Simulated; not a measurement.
# Rh3Br9, a composed functional: a self-consistent calculation at fixed positions

Program: an electronic-structure code (development build), plane waves with its own PAW datasets. The cell is a known structure type with other elements put in, then strained and with its atoms displaced. It was generated, and needn't be a real material.

## Input

Lengths are in Å, energies in eV and positions fractional. Keys for the starting density, mixing and convergence are left out.

```yaml
crystal:
  lattice:
    - [3.133553, 5.969136, -0.212415]
    - [-3.049056, 5.920351, -0.103316]
    - [-0.152247, -0.25438, 9.257113]
  atoms:
    - { symbol: Rh, position: [0.977225, 0.041519, 0.988069] }
    - { symbol: Rh, position: [0.371163, 0.286547, 0.650735] }
    - { symbol: Rh, position: [0.663699, 0.614552, 0.326822] }
    - { symbol: Br, position: [0.664763, 0.033282, 0.496866] }
    - { symbol: Br, position: [0.319101, 0.660079, 0.499183] }
    - { symbol: Br, position: [0.018865, 0.321763, 0.500642] }
    - { symbol: Br, position: [0.164578, 0.658334, 0.170829] }
    - { symbol: Br, position: [0.166061, 0.194228, 0.173253] }
    - { symbol: Br, position: [0.641315, 0.177092, 0.177414] }
    - { symbol: Br, position: [0.814827, 0.373932, 0.849299] }
    - { symbol: Br, position: [0.278957, 0.863712, 0.845799] }
    - { symbol: Br, position: [0.830376, 0.858548, 0.816567] }
kpoints:
  mp_grid: { grid: [3, 4, 2], shift: [0.5, 0.0, 0.5] }
magnetization:
  spin_polarized: false
scf:
  occupations: { method: gaussian, width: 0.0634 }
  lower_state_search: "off"
hamiltonian:
  pseudopotentials: { kind: paw }
  xc:
    exchange: { pbe: { weight: 1.0, kappa: 0.797, mu: 0.151 } }
    correlation: lda
basis:
  ecutwfc: 420
```

## Result

- Free energy: -44269.1397 eV per cell, -3689.0950 eV per atom (its zero depends on the PAW datasets)
- Energy extrapolated to zero smearing: -44269.1191 eV per cell
- Valence electrons: 114
- k-points at the start of the run: 12
- Spin: not polarised

Electrons near each atom are the smooth valence density's integral over a sphere (radii in Å: Rh 1.40, Br 1.40). The spheres may overlap, only waves up to 11 Å⁻¹ are summed, and the values aren't ionic charges.

| Atom | Electrons |
|---|---|
| Rh 1 | 16.54 |
| Rh 2 | 15.94 |
| Rh 3 | 15.67 |
| Br 4 | 6.12 |
| Br 5 | 5.95 |
| Br 6 | 6.02 |
| Br 7 | 5.96 |
| Br 8 | 6.01 |
| Br 9 | 5.95 |
| Br 10 | 6.22 |
| Br 11 | 6.28 |
| Br 12 | 6.05 |

Long-wave Fourier components of the smooth valence density, as the integral over the cell of the density times exp(-iG·r), in electrons:

| h k l | d, Å | Re | Im |
|---|---|---|---|
| 0 0 1 | 9.243 | -1.18 | -0.84 |
| 1 1 0 | 5.938 | 9.46 | -1.29 |
| 1 0 0 | 5.513 | 3.03 | 2.36 |
| 0 1 0 | 5.451 | 4.25 | -10.6 |
| 1 1 -1 | 5.122 | 35.9 | -2.46 |
| 1 1 1 | 4.878 | 7.19 | -5.47 |
| 1 0 -1 | 4.853 | 14.2 | 1.41 |
| 0 1 1 | 4.706 | 32.5 | 10.0 |
| 0 1 -1 | 4.686 | 10.2 | -8.28 |
| 1 0 1 | 4.624 | 35.3 | 3.48 |
| 0 0 2 | 4.622 | 1.25 | 1.38 |
| 1 1 -2 | 3.746 | -11.9 | -7.79 |
| 1 0 -2 | 3.641 | 38.8 | -7.49 |
| 1 1 2 | 3.556 | 40.3 | 8.70 |

This state isn't known to be the ground state.
